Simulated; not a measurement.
# I6S2Pt, r2SCAN: a self-consistent calculation at fixed positions

Program: an electronic-structure code (development build), plane waves with its own PAW datasets. The cell is a known structure type with other elements put in, then strained and with its atoms displaced. It was generated, and needn't be a real material.

## Input

Lengths are in Å, energies in eV and positions fractional. Keys for the starting density, mixing and convergence are left out.

```yaml
crystal:
  lattice:
    - [4.92928, 0.054973, 0.006305]
    - [-0.511087, 7.816811, 0.011303]
    - [-1.331666, -2.410858, 9.115286]
  atoms:
    - { symbol: I, position: [0.414631, 0.001435, 0.274024] }
    - { symbol: I, position: [0.576131, 0.989048, 0.733236] }
    - { symbol: I, position: [0.242156, 0.301788, 0.056001] }
    - { symbol: I, position: [0.74744, 0.708287, 0.945317] }
    - { symbol: S, position: [0.180981, 0.257981, 0.268949] }
    - { symbol: S, position: [0.827586, 0.74868, 0.711074] }
    - { symbol: Pt, position: [0.507791, 0.494088, 0.499863] }
    - { symbol: I, position: [0.181332, 0.354041, 0.647977] }
    - { symbol: I, position: [0.802896, 0.628327, 0.341082] }
kpoints:
  mp_grid: { grid: [4, 3, 2], shift: [0.5, 0.0, 0.5] }
magnetization:
  spin_polarized: false
scf:
  occupations: { method: fermi_dirac, width: 0.0105 }
  lower_state_search: "off"
hamiltonian:
  pseudopotentials: { kind: paw }
  xc: r2scan
basis:
  ecutwfc: 500
```

## Result

- Free energy: -59514.6648 eV per cell, -6612.7405 eV per atom (its zero depends on the PAW datasets)
- Energy extrapolated to zero smearing: -59514.6648 eV per cell
- Valence electrons: 132
- k-points at the start of the run: 12
- Spin: not polarised

Electrons near each atom are the smooth valence density's integral over a sphere (radii in Å: I 1.40, S 1.32, Pt 1.40). The spheres may overlap, only waves up to 11 Å⁻¹ are summed, and the values aren't ionic charges.

| Atom | Electrons |
|---|---|
| I 1 | 15.06 |
| I 2 | 15.11 |
| I 3 | 15.19 |
| I 4 | 15.05 |
| S 5 | 5.42 |
| S 6 | 5.28 |
| Pt 7 | 16.79 |
| I 8 | 15.07 |
| I 9 | 15.08 |

Long-wave Fourier components of the smooth valence density, as its integral over the cell times exp(-iG·r), in electrons:

| h k l | d, Å | Re | Im |
|---|---|---|---|
| 0 0 1 | 9.121 | -11.3 | -0.79 |
| 0 1 0 | 7.568 | -15.0 | -0.51 |
| 0 1 -1 | 6.718 | 17.2 | -0.49 |
| 0 1 1 | 5.213 | 12.8 | 3.28 |
| 1 0 0 | 4.859 | -23.9 | 0.44 |
| 1 0 -1 | 4.604 | 19.9 | -0.47 |
| 0 0 2 | 4.560 | -7.45 | -0.54 |
| 0 1 -2 | 4.432 | -7.04 | -2.54 |
| 1 -1 0 | 4.272 | 34.5 | 0.30 |
| 1 0 1 | 4.030 | 2.91 | -0.03 |
| 1 1 -1 | 4.006 | -0.18 | 2.13 |
| 1 1 0 | 3.928 | -61.1 | -3.59 |
| 1 -1 1 | 3.872 | -20.8 | 2.21 |
| 1 -1 -1 | 3.865 | 28.1 | 2.59 |

This state isn't known to be the ground state.
